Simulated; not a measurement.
# Ag6K2Se4, a composed functional: a self-consistent calculation at fixed positions

Program: an electronic-structure code (development build), plane waves with its own PAW datasets. The cell matches entry 8103421 of the Crystallography Open Database, at 1.041 times its volume per atom.

## Input

Lengths are in Å, energies in eV and positions fractional. Keys for the starting density, mixing and convergence are left out.

```yaml
crystal:
  lattice:
    - [0.0, 4.443102, 0.0]
    - [8.416963, -2.221551, 0.0]
    - [3.828669, 0.0, -8.008986]
  atoms:
    - { symbol: Ag, position: [0.68846, 0.37692, 0.55987] }
    - { symbol: Ag, position: [0.31154, 0.62308, 0.44013] }
    - { symbol: K, position: [0.13545, 0.2709, 0.9526] }
    - { symbol: K, position: [0.86455, 0.7291, 0.0474] }
    - { symbol: Ag, position: [0.59465, 0.1893, 0.35129] }
    - { symbol: Ag, position: [0.40535, 0.8107, 0.64871] }
    - { symbol: Se, position: [0.51514, 0.03028, 0.78714] }
    - { symbol: Se, position: [0.48486, 0.96972, 0.21286] }
    - { symbol: Se, position: [0.20383, 0.40766, 0.29386] }
    - { symbol: Se, position: [0.79617, 0.59234, 0.70614] }
    - { symbol: Ag, position: [0.05605, 0.1121, 0.60162] }
    - { symbol: Ag, position: [0.94395, 0.8879, 0.39838] }
kpoints:
  mp_grid: { grid: [4, 3, 3], shift: [0.0, 0.0, 0.0] }
magnetization:
  spin_polarized: false
scf:
  occupations: { method: fermi_dirac, width: 0.0113 }
  lower_state_search: "off"
hamiltonian:
  pseudopotentials: { kind: paw }
  xc: { exchange: r2scan, correlation: pbesol }
basis:
  ecutwfc: 500
```

## Result

- Free energy: -70709.1112 eV per cell, -5892.4259 eV per atom (its zero depends on the PAW datasets)
- Energy extrapolated to zero smearing: -70709.1112 eV per cell
- Valence electrons: 196
- k-points at the start of the run: 19
- Spin: not polarised

Electrons near each atom are the smooth valence density's integral over a sphere (radii in Å: Ag 1.40, K 1.40, Se 1.40). The spheres may overlap, only waves up to 11 Å⁻¹ are summed, and the values aren't ionic charges.

| Atom | Electrons |
|---|---|
| Ag 1 | 18.01 |
| Ag 2 | 18.01 |
| K 3 | 7.81 |
| K 4 | 7.81 |
| Ag 5 | 18.00 |
| Ag 6 | 18.00 |
| Se 7 | 15.07 |
| Se 8 | 15.07 |
| Se 9 | 15.02 |
| Se 10 | 15.02 |
| Ag 11 | 18.02 |
| Ag 12 | 18.02 |

Long-wave Fourier components of the smooth valence density, as its integral over the cell times exp(-iG·r), in electrons:

| h k l | d, Å | Re | Im |
|---|---|---|---|
| 0 0 1 | 8.009 | -68.7 | 0.00 |
| 0 1 0 | 7.594 | 17.1 | 0.00 |
| 0 1 1 | 7.303 | -3.61 | 0.00 |
| 0 1 -1 | 4.607 | 14.0 | 0.00 |
| 0 1 2 | 4.414 | -7.84 | 0.00 |
| 1 0 0 | 4.264 | -18.3 | 0.00 |
| 1 -1 0 | 4.264 | -18.3 | 0.00 |
| 0 2 1 | 4.204 | 20.6 | 0.00 |
| 0 0 2 | 4.005 | -12.7 | 0.00 |
| 1 0 1 | 3.969 | -11.1 | 0.00 |
| 1 -1 -1 | 3.969 | -11.1 | 0.00 |
| 0 2 0 | 3.797 | 5.94 | 0.00 |
| 0 2 2 | 3.652 | -28.1 | 0.00 |
| 1 0 -1 | 3.588 | 15.5 | 0.00 |

This state isn't known to be the ground state.
